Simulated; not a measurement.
# Br4Zr2, r2SCAN: a self-consistent calculation at fixed positions

Program: an electronic-structure code (development build), plane waves with its own PAW datasets. The cell is a known structure type with other elements put in, at an estimated volume. It was generated, and needn't be a real material.

## Input

Lengths are in Å, energies in eV and positions fractional. Keys for the starting density, mixing and convergence are left out.

```yaml
crystal:
  lattice:
    - [4.414325, 0.0, 0.0]
    - [2.207163, -8.722524, 0.0]
    - [0.0, 0.0, -4.380891]
  atoms:
    - { symbol: Br, position: [0.75, 0.5, 0.75] }
    - { symbol: Br, position: [0.25, 0.5, 0.25] }
    - { symbol: Zr, position: [0.106, 0.788, 0.75] }
    - { symbol: Zr, position: [0.894, 0.212, 0.25] }
    - { symbol: Br, position: [0.441, 0.118, 0.75] }
    - { symbol: Br, position: [0.559, 0.882, 0.25] }
kpoints:
  mp_grid: { grid: [4, 2, 4], shift: [0.5, 0.0, 0.0] }
magnetization:
  spin_polarized: false
scf:
  occupations: { method: fermi_dirac, width: 0.0194 }
  lower_state_search: "off"
hamiltonian:
  pseudopotentials: { kind: paw }
  xc: r2scan
basis:
  ecutwfc: 500
```

## Result

- Free energy: -19561.6034 eV per cell, -3260.2672 eV per atom (its zero depends on the PAW datasets)
- Energy extrapolated to zero smearing: -19561.5937 eV per cell
- Valence electrons: 52
- k-points at the start of the run: 12
- Spin: not polarised

Electrons near each atom are the smooth valence density's integral over a sphere (radii in Å: Br 1.40, Zr 1.40). The spheres may overlap, only waves up to 11 Å⁻¹ are summed, and the values aren't ionic charges.

| Atom | Electrons |
|---|---|
| Br 1 | 6.08 |
| Br 2 | 6.08 |
| Zr 3 | 9.59 |
| Zr 4 | 9.59 |
| Br 5 | 6.08 |
| Br 6 | 6.08 |

Long-wave Fourier components of the smooth valence density, as its integral over the cell times exp(-iG·r), in electrons:

| h k l | d, Å | Re | Im |
|---|---|---|---|
| 0 1 0 | 8.723 | 1.62 | 0.00 |
| 0 2 0 | 4.361 | -3.96 | 0.00 |
| 1 0 0 | 4.279 | 4.18 | 0.00 |
| 1 1 0 | 4.279 | 4.18 | 0.00 |
| 0 1 1 | 3.915 | -8.72 | 0.00 |
| 0 1 -1 | 3.915 | 8.72 | 0.00 |
| 1 2 0 | 3.516 | -8.70 | 0.00 |
| 1 -1 0 | 3.516 | -8.70 | 0.00 |
| 0 2 1 | 3.091 | 0.52 | 0.00 |
| 0 2 -1 | 3.091 | -0.52 | 0.00 |
| 1 0 1 | 3.061 | 3.55 | 0.00 |
| 1 0 -1 | 3.061 | -3.55 | 0.00 |
| 1 1 1 | 3.061 | -3.55 | 0.00 |
| 1 1 -1 | 3.061 | 3.55 | 0.00 |

This state isn't known to be the ground state.
